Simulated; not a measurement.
# P2Hg2, PBE: a self-consistent calculation at fixed positions

Program: an electronic-structure code (development build), plane waves with its own PAW datasets. The cell is a known structure type with other elements put in, then strained and with its atoms displaced. It was generated, and needn't be a real material.

## Input

Lengths are in Å, energies in eV and positions fractional. Keys for the starting density, mixing and convergence are left out.

```yaml
crystal:
  lattice:
    - [3.933863, -0.016845, 0.022806]
    - [-0.016845, 4.037249, 0.036047]
    - [0.036915, 0.058347, 6.444979]
  atoms:
    - { symbol: P, position: [0.234861, 0.25114, 0.81738] }
    - { symbol: P, position: [0.666066, 0.793745, 0.169403] }
    - { symbol: Hg, position: [0.257745, 0.239438, 0.271483] }
    - { symbol: Hg, position: [0.773997, 0.639742, 0.750452] }
kpoints:
  mp_grid: { grid: [5, 5, 3], shift: [0.0, 0.0, 0.0] }
magnetization:
  spin_polarized: false
scf:
  occupations: { method: fermi_dirac }
  lower_state_search: "off"
hamiltonian:
  pseudopotentials: { kind: paw }
  xc: pbe
basis:
  ecutwfc: 420
```

## Result

- Free energy: -29135.2789 eV per cell, -7283.8197 eV per atom (its zero depends on the PAW datasets)
- Energy extrapolated to zero smearing: -29135.2394 eV per cell
- Valence electrons: 50
- k-points at the start of the run: 38
- Spin: not polarised

Electrons near each atom are the smooth valence density's integral over a sphere (radii in Å: P 1.39, Hg 1.40). The spheres may overlap, only waves up to 11 Å⁻¹ are summed, and the values aren't ionic charges.

| Atom | Electrons |
|---|---|
| P 1 | 4.16 |
| P 2 | 4.10 |
| Hg 3 | 18.50 |
| Hg 4 | 18.56 |

Long-wave Fourier components of the smooth valence density, as its integral over the cell times exp(-iG·r), in electrons:

| h k l | d, Å | Re | Im |
|---|---|---|---|
| 0 0 1 | 6.444 | 1.21 | 0.30 |
| 0 1 0 | 4.037 | -7.93 | -3.57 |
| 1 0 0 | 3.934 | 0.42 | -0.54 |
| 0 1 1 | 3.449 | -20.3 | -8.28 |
| 0 1 -1 | 3.393 | 20.4 | 12.2 |
| 1 0 1 | 3.375 | -23.7 | 5.75 |
| 1 0 -1 | 3.340 | 22.9 | -1.93 |
| 0 0 2 | 3.222 | -28.2 | 3.40 |
| 1 -1 0 | 2.829 | 22.1 | -9.09 |
| 1 1 0 | 2.805 | -24.6 | -6.74 |
| 1 -1 -1 | 2.595 | -8.04 | 3.79 |
| 1 1 1 | 2.592 | 5.68 | 1.22 |
| 1 -1 1 | 2.587 | 6.93 | -2.55 |
| 1 1 -1 | 2.553 | -4.77 | -1.54 |

This state isn't known to be the ground state.
